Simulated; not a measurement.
# O4Ba2ZrPt4N, r2SCAN: a self-consistent calculation at fixed positions

Program: an electronic-structure code (development build), plane waves with its own PAW datasets. The cell is a stack of two films. It was generated, and needn't be a real material.

## Input

Lengths are in Å, energies in eV and positions fractional. Keys for the starting density, mixing and convergence are left out.

```yaml
crystal:
  lattice:
    - [4.086835, -0.001849, -0.019676]
    - [0.001849, -4.085048, -0.009952]
    - [-0.056828, 0.028742, 11.906851]
  atoms:
    - { symbol: O, position: [0.771233, 0.302903, 0.091811] }
    - { symbol: O, position: [0.764611, 0.330128, 0.490136] }
    - { symbol: Ba, position: [0.268387, 0.79531, 0.460875] }
    - { symbol: Ba, position: [0.262284, 0.794177, 0.115913] }
    - { symbol: Zr, position: [0.763873, 0.310413, 0.293892] }
    - { symbol: O, position: [0.764844, 0.797489, 0.283506] }
    - { symbol: O, position: [0.287017, 0.278742, 0.286344] }
    - { symbol: Pt, position: [0.2878, 0.916168, 0.874782] }
    - { symbol: Pt, position: [0.282639, 0.376799, 0.699193] }
    - { symbol: Pt, position: [0.734964, 0.917054, 0.704998] }
    - { symbol: Pt, position: [0.731344, 0.37699, 0.880439] }
    - { symbol: "N", position: [0.020913, 0.638789, 0.788333] }
kpoints:
  mp_grid: { grid: [5, 5, 2], shift: [0.0, 0.5, 0.0] }
magnetization:
  spin_polarized: false
scf:
  occupations: { method: cold, width: 0.0867 }
  lower_state_search: "off"
hamiltonian:
  pseudopotentials: { kind: paw }
  xc: r2scan
total_charge: -2
basis:
  ecutwfc: 500
```

## Result

- Free energy: -68908.6665 eV per cell, -5742.3889 eV per atom (its zero depends on the PAW datasets)
- Energy extrapolated to zero smearing: -68908.6651 eV per cell
- Valence electrons: 135
- k-points at the start of the run: 26
- Spin: not polarised

Electrons near each atom are the smooth valence density's integral over a sphere (radii in Å: O 0.95, Ba 1.40, Zr 1.40, Pt 1.40, N 1.02). The spheres may overlap, only waves up to 11 Å⁻¹ are summed, and the values aren't ionic charges.

| Atom | Electrons |
|---|---|
| O 1 | 5.60 |
| O 2 | 5.58 |
| Ba 3 | 7.47 |
| Ba 4 | 7.50 |
| Zr 5 | 10.61 |
| O 6 | 5.85 |
| O 7 | 5.85 |
| Pt 8 | 17.47 |
| Pt 9 | 17.40 |
| Pt 10 | 17.34 |
| Pt 11 | 17.23 |
| N 12 | 5.42 |

Long-wave Fourier components of the smooth valence density, as its integral over the cell times exp(-iG·r), in electrons:

| h k l | d, Å | Re | Im |
|---|---|---|---|
| 0 0 1 | 11.906 | 7.21 | 27.8 |
| 0 0 2 | 5.953 | -31.9 | 17.1 |
| 1 0 0 | 4.087 | -4.85 | 7.75 |
| 0 1 0 | 4.085 | -2.02 | -9.11 |
| 0 0 3 | 3.969 | -0.20 | 0.13 |
| 1 0 -1 | 3.877 | -7.02 | 2.26 |
| 0 1 -1 | 3.870 | 5.99 | -2.06 |
| 0 1 1 | 3.858 | -2.41 | 4.31 |
| 1 0 1 | 3.854 | 5.28 | -4.26 |
| 1 0 -2 | 3.384 | 2.44 | -1.59 |
| 0 1 -2 | 3.376 | -1.84 | 2.12 |
| 0 1 2 | 3.361 | 0.40 | 1.68 |
| 1 0 2 | 3.354 | -2.16 | -3.58 |
| 0 0 4 | 2.977 | -3.75 | 6.64 |

This state isn't known to be the ground state.
